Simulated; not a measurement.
# Na2Re2O4, PBE +U: a self-consistent calculation at fixed positions

Program: an electronic-structure code (development build), plane waves with its own PAW datasets. The cell is a known structure type with other elements put in, at an estimated volume. It was generated, and needn't be a real material.

## Input

Lengths are in Å, energies in eV and positions fractional. Keys for the starting density, mixing and convergence are left out.

```yaml
crystal:
  lattice:
    - [1.451711, 0.838145, 5.358706]
    - [-1.451711, 2.514436, 0.0]
    - [1.451711, 4.190727, -5.358706]
  atoms:
    - { symbol: Na, position: [0.0, 0.0, 0.0] }
    - { symbol: Na, position: [0.5, 0.0, 0.5] }
    - { symbol: Re, position: [0.0, 0.5, 0.5] }
    - { symbol: Re, position: [0.5, 0.5, 0.0] }
    - { symbol: O, position: [0.456, 0.228, 0.772] }
    - { symbol: O, position: [0.956, 0.228, 0.272] }
    - { symbol: O, position: [0.044, 0.772, 0.728] }
    - { symbol: O, position: [0.544, 0.772, 0.228] }
kpoints:
  mp_grid: { grid: [4, 7, 4], shift: [0.5, 0.0, 0.0] }
magnetization:
  spin_polarized: true
scf:
  occupations: { method: fermi_dirac }
hamiltonian:
  pseudopotentials: { kind: paw }
  xc: pbe
  hubbard:
    projectors: all-electron-ortho-atomic
    sites: [{ species: Re, l: d, u_eff: 2.63 }]
    double_counting: amf
basis:
  ecutwfc: 420
```

## Result

- Free energy: -26974.0486 eV per cell, -3371.7561 eV per atom (its zero depends on the PAW datasets)
- Energy extrapolated to zero smearing: -26974.0366 eV per cell
- Valence electrons: 72
- k-points at the start of the run: 56 (the crystal's symmetry wasn't imposed)
- Spin: collinear
- Total spin moment of the cell: about 0.0 μB

Electrons near each atom are the smooth valence density's integral over a sphere (radii in Å: Na 1.40, Re 1.40, O 0.95). The spheres may overlap, only waves up to 11 Å⁻¹ are summed, and the values aren't ionic charges. The spin moments are the program's own, from other spheres that don't overlap.

| Atom | Electrons | Spin moment, μB |
|---|---|---|
| Na 1 | 8.55 | 0.00 |
| Na 2 | 8.55 | 0.00 |
| Re 3 | 15.10 | -0.08 |
| Re 4 | 15.10 | 0.08 |
| O 5 | 6.00 | 0.04 |
| O 6 | 6.00 | -0.04 |
| O 7 | 6.00 | -0.04 |
| O 8 | 6.00 | 0.04 |

Long-wave Fourier components of the smooth valence density, as its integral over the cell times exp(-iG·r), in electrons:

| h k l | d, Å | Re | Im |
|---|---|---|---|
| 1 0 -1 | 5.359 | -17.3 | 0.00 |
| 2 0 -2 | 2.679 | 15.7 | 0.00 |
| 1 -1 -2 | 2.553 | 0.11 | 0.00 |
| 1 1 0 | 2.553 | -0.11 | 0.00 |
| 1 0 1 | 2.484 | 1.08 | 0.00 |
| 0 1 0 | 2.484 | 1.03 | 0.00 |
| 0 1 2 | 2.484 | 1.03 | 0.00 |
| 0 0 2 | 2.400 | 10.1 | 0.00 |
| 1 -1 -1 | 2.400 | 10.1 | 0.00 |
| 1 1 1 | 2.400 | 10.1 | 0.00 |
| 1 1 -1 | 2.132 | 32.9 | 0.00 |
| 2 0 0 | 2.132 | 32.8 | 0.00 |
| 1 -1 -3 | 2.132 | 32.9 | 0.00 |
| 1 0 -3 | 1.981 | 8.98 | 0.00 |

This state isn't known to be the ground state.
